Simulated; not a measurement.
# Al4Au4, HSE06: a self-consistent calculation at fixed positions

Program: an electronic-structure code (development build), plane waves with its own PAW datasets. The cell is strained, with displaced atoms. It was generated, and needn't be a real material.

## Input

Lengths are in Å, energies in eV and positions fractional. Keys for the starting density, mixing and convergence are left out.

```yaml
crystal:
  lattice:
    - [6.413201, -0.020504, 0.014415]
    - [-0.010664, 3.311546, -0.044072]
    - [-0.332979, -0.082515, 6.30012]
  atoms:
    - { symbol: Al, position: [0.32634, 0.247017, 0.921095] }
    - { symbol: Al, position: [0.676712, 0.738833, 0.092716] }
    - { symbol: Au, position: [0.471177, 0.225789, 0.315184] }
    - { symbol: Au, position: [0.533278, 0.75559, 0.689917] }
    - { symbol: Au, position: [0.999643, 0.258126, 0.182522] }
    - { symbol: Au, position: [0.000512, 0.757165, 0.801384] }
    - { symbol: Al, position: [0.821179, 0.238784, 0.551646] }
    - { symbol: Al, position: [0.184604, 0.76389, 0.451532] }
kpoints:
  mp_grid: { grid: [2, 4, 2], shift: [0, 0, 0] }
magnetization:
  spin_polarized: false
scf:
  occupations: { method: fermi_dirac }
hamiltonian:
  pseudopotentials: { kind: paw }
  xc: hse06
basis:
  ecutwfc: 420
```

## Result

The hybrid ran on the mesh above. Its free energy and density were then corrected to a 3×5×3 mesh, by adding the change that a PBE run showed between the two meshes.

- Free energy: -54763.6441 eV per cell, -6845.4555 eV per atom (its zero depends on the PAW datasets)
- Valence electrons: 88
- k-points at the start of the run: 12
- Spin: not polarised

Electrons near each atom are the smooth valence density's integral over a sphere (radii in Å: Al 1.40, Au 1.40). The spheres may overlap, only waves up to 11 Å⁻¹ are summed, and the values aren't ionic charges.

| Atom | Electrons |
|---|---|
| Al 1 | 2.16 |
| Al 2 | 2.18 |
| Au 3 | 18.12 |
| Au 4 | 18.09 |
| Au 5 | 18.05 |
| Au 6 | 18.08 |
| Al 7 | 2.32 |
| Al 8 | 2.28 |

Long-wave Fourier components of the smooth valence density, as its integral over the cell times exp(-iG·r), in electrons:

| h k l | d, Å | Re | Im |
|---|---|---|---|
| 1 0 0 | 6.405 | 0.50 | 0.44 |
| 0 0 1 | 6.299 | -1.02 | 0.72 |
| 1 0 -1 | 4.609 | 25.2 | -0.60 |
| 1 0 1 | 4.381 | 15.1 | 0.42 |
| 0 1 0 | 3.311 | 2.39 | 0.14 |
| 2 0 0 | 3.202 | 46.2 | -0.62 |
| 0 0 2 | 3.150 | -33.7 | -1.36 |
| 0 1 -1 | 2.963 | 41.1 | -0.66 |
| 1 -1 0 | 2.950 | 2.12 | -0.21 |
| 1 1 0 | 2.932 | -6.43 | -0.35 |
| 2 0 -1 | 2.915 | -7.33 | -0.25 |
| 0 1 1 | 2.899 | -42.2 | -0.99 |
| 1 0 -2 | 2.885 | -4.87 | 1.87 |
| 2 0 1 | 2.798 | 7.67 | 0.43 |

This state isn't known to be the ground state.
